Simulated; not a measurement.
# O7Sc2Ga2CCe3In, a composed functional: a self-consistent calculation at fixed positions

Program: an electronic-structure code (development build), plane waves with its own PAW datasets. The cell is a stack of two films. It was generated, and needn't be a real material.

## Input

Lengths are in Å, energies in eV and positions fractional. Keys for the starting density, mixing and convergence are left out.

```yaml
crystal:
  lattice:
    - [5.513363, -0.009394, -0.00046]
    - [0.341868, -5.029, -0.110049]
    - [-0.000969, 0.248872, 11.112871]
  atoms:
    - { symbol: O, position: [0.177937, 0.498021, 0.054196] }
    - { symbol: O, position: [0.5679, 0.02858, 0.294998] }
    - { symbol: O, position: [0.152969, 0.091459, 0.437689] }
    - { symbol: O, position: [0.772851, 0.561025, 0.196462] }
    - { symbol: O, position: [0.810891, 0.196775, 0.014268] }
    - { symbol: O, position: [0.088729, 0.05414, 0.195103] }
    - { symbol: O, position: [0.244152, 0.539112, 0.291531] }
    - { symbol: Sc, position: [0.924282, 0.833367, 0.332277] }
    - { symbol: Sc, position: [0.40835, 0.747721, 0.158166] }
    - { symbol: Ga, position: [0.970694, 0.330275, 0.117493] }
    - { symbol: Ga, position: [0.369913, 0.250062, 0.369783] }
    - { symbol: C, position: [0.453139, 0.585337, 0.830525] }
    - { symbol: Ce, position: [0.455946, 0.58917, 0.597089] }
    - { symbol: Ce, position: [0.456754, 0.088601, 0.830761] }
    - { symbol: Ce, position: [0.955239, 0.592387, 0.830693] }
    - { symbol: In, position: [0.95257, 0.086673, 0.595512] }
kpoints:
  mp_grid: { grid: [3, 4, 2], shift: [0.5, 0.5, 0.5] }
magnetization:
  spin_polarized: false
scf:
  occupations: { method: fermi_dirac }
  lower_state_search: "off"
hamiltonian:
  pseudopotentials: { kind: paw }
  xc: { exchange: { rpw86: 0.73, b88: 0.27 }, correlation: vwn5 }
basis:
  ecutwfc: 420
```

## Result

- Free energy: -42126.4525 eV per cell, -2632.9033 eV per atom (its zero depends on the PAW datasets)
- Energy extrapolated to zero smearing: -42126.0618 eV per cell
- Valence electrons: 143
- k-points at the start of the run: 12
- Spin: not polarised

Electrons near each atom are the smooth valence density's integral over a sphere (radii in Å: O 0.95, Sc 1.40, Ga 1.40, C 1.06, Ce 1.40, In 1.40). The spheres may overlap, only waves up to 11 Å⁻¹ are summed, and the values aren't ionic charges.

| Atom | Electrons |
|---|---|
| O 1 | 5.82 |
| O 2 | 5.80 |
| O 3 | 5.85 |
| O 4 | 5.77 |
| O 5 | 5.77 |
| O 6 | 5.78 |
| O 7 | 5.74 |
| Sc 8 | 9.59 |
| Sc 9 | 9.54 |
| Ga 10 | 15.30 |
| Ga 11 | 13.87 |
| C 12 | 3.60 |
| Ce 13 | 9.35 |
| Ce 14 | 9.33 |
| Ce 15 | 9.24 |
| In 16 | 11.57 |

Long-wave Fourier components of the smooth valence density, as its integral over the cell times exp(-iG·r), in electrons:

| h k l | d, Å | Re | Im |
|---|---|---|---|
| 0 0 1 | 11.105 | 1.46 | -26.7 |
| 0 0 2 | 5.552 | -16.9 | -3.13 |
| 1 0 0 | 5.500 | 10.8 | -12.1 |
| 0 1 0 | 5.025 | -1.08 | -11.7 |
| 1 0 1 | 4.934 | -1.49 | 0.64 |
| 1 0 -1 | 4.923 | 14.9 | 14.5 |
| 0 1 -1 | 4.656 | -13.7 | 2.30 |
| 0 1 1 | 4.504 | -20.0 | -0.78 |
| 1 0 2 | 3.913 | 16.8 | -15.5 |
| 1 0 -2 | 3.902 | 0.82 | 16.2 |
| 1 1 0 | 3.845 | 0.50 | -3.51 |
| 0 1 -2 | 3.811 | -0.27 | -25.2 |
| 0 0 3 | 3.702 | -5.27 | 0.45 |
| 1 1 -1 | 3.670 | -6.44 | -16.8 |

This state isn't known to be the ground state.
